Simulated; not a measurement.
# Mn3Cd3Pr3, r2SCAN +U: a self-consistent calculation at fixed positions

Program: an electronic-structure code (development build), plane waves with its own PAW datasets. The cell is a known structure type with other elements put in, at an estimated volume. It was generated, and needn't be a real material.

## Input

Lengths are in Å, energies in eV and positions fractional. Keys for the starting density, mixing and convergence are left out.

```yaml
crystal:
  lattice:
    - [7.56641108, 0.0, 0.0]
    - [-3.78320554, 6.55270719, 0.0]
    - [0.0, 0.0, 3.97873504]
  atoms:
    - { symbol: Mn, position: [0.3333, 0.6667, 0.0] }
    - { symbol: Mn, position: [0.6667, 0.3333, 0.0] }
    - { symbol: Cd, position: [0.25, 0.0, 0.0] }
    - { symbol: Cd, position: [0.75, 0.75, 0.0] }
    - { symbol: Cd, position: [0.0, 0.25, 0.0] }
    - { symbol: Mn, position: [0.0, 0.0, 0.5] }
    - { symbol: Pr, position: [0.59, 0.0, 0.5] }
    - { symbol: Pr, position: [0.41, 0.41, 0.5] }
    - { symbol: Pr, position: [0.0, 0.59, 0.5] }
kpoints:
  mp_grid: { grid: [3, 3, 5], shift: [0.0, 0.0, 0.0] }
magnetization:
  spin_polarized: true
scf:
  occupations: { method: fermi_dirac }
hamiltonian:
  pseudopotentials: { kind: paw }
  xc: r2scan
  hubbard:
    projectors: atomic
    sites:
      - { species: Mn, l: d, u_eff: 2.59 }
      - { species: Pr, l: f, u_eff: 4.1 }
basis:
  ecutwfc: 500
```

## Result

- Free energy: -57358.9624 eV per cell, -6373.2180 eV per atom (its zero depends on the PAW datasets)
- Energy extrapolated to zero smearing: -57358.8635 eV per cell
- Valence electrons: 144
- k-points at the start of the run: 23 (the crystal's symmetry wasn't imposed)
- Spin: collinear
- Total spin moment of the cell: about -6.2 μB

Electrons near each atom are the smooth valence density's integral over a sphere (radii in Å: Mn 1.40, Cd 1.40, Pr 1.40). The spheres may overlap, only waves up to 11 Å⁻¹ are summed, and the values aren't ionic charges. The spin moments are the program's own, from other spheres that don't overlap.

| Atom | Electrons | Spin moment, μB |
|---|---|---|
| Mn 1 | 14.13 | -4.38 |
| Mn 2 | 14.13 | -4.38 |
| Cd 3 | 18.97 | 0.01 |
| Cd 4 | 18.97 | 0.01 |
| Cd 5 | 18.97 | 0.01 |
| Mn 6 | 14.12 | -4.45 |
| Pr 7 | 10.47 | 2.14 |
| Pr 8 | 10.47 | 2.14 |
| Pr 9 | 10.47 | 2.14 |

Long-wave Fourier components of the smooth valence density, as its integral over the cell times exp(-iG·r), in electrons:

| h k l | d, Å | Re | Im |
|---|---|---|---|
| 0 1 0 | 6.553 | 10.9 | 0.00 |
| 1 0 0 | 6.553 | 10.9 | 0.00 |
| 1 -1 0 | 6.553 | 10.9 | 0.00 |
| 0 0 1 | 3.979 | 36.0 | 0.00 |
| 1 1 0 | 3.783 | 10.2 | -16.3 |
| 1 -2 0 | 3.783 | 10.2 | -16.3 |
| 2 -1 0 | 3.783 | 10.2 | 16.3 |
| 0 1 1 | 3.401 | -3.00 | 0.00 |
| 0 1 -1 | 3.401 | -3.00 | 0.00 |
| 1 0 1 | 3.401 | -3.00 | 0.00 |
| 1 0 -1 | 3.401 | -3.00 | 0.00 |
| 1 -1 1 | 3.401 | -3.01 | 0.00 |
| 1 -1 -1 | 3.401 | -3.01 | 0.00 |
| 0 2 0 | 3.276 | -2.81 | 0.00 |

This state isn't known to be the ground state. An open f shell has many self-consistent states, and a run often ends in a higher one.
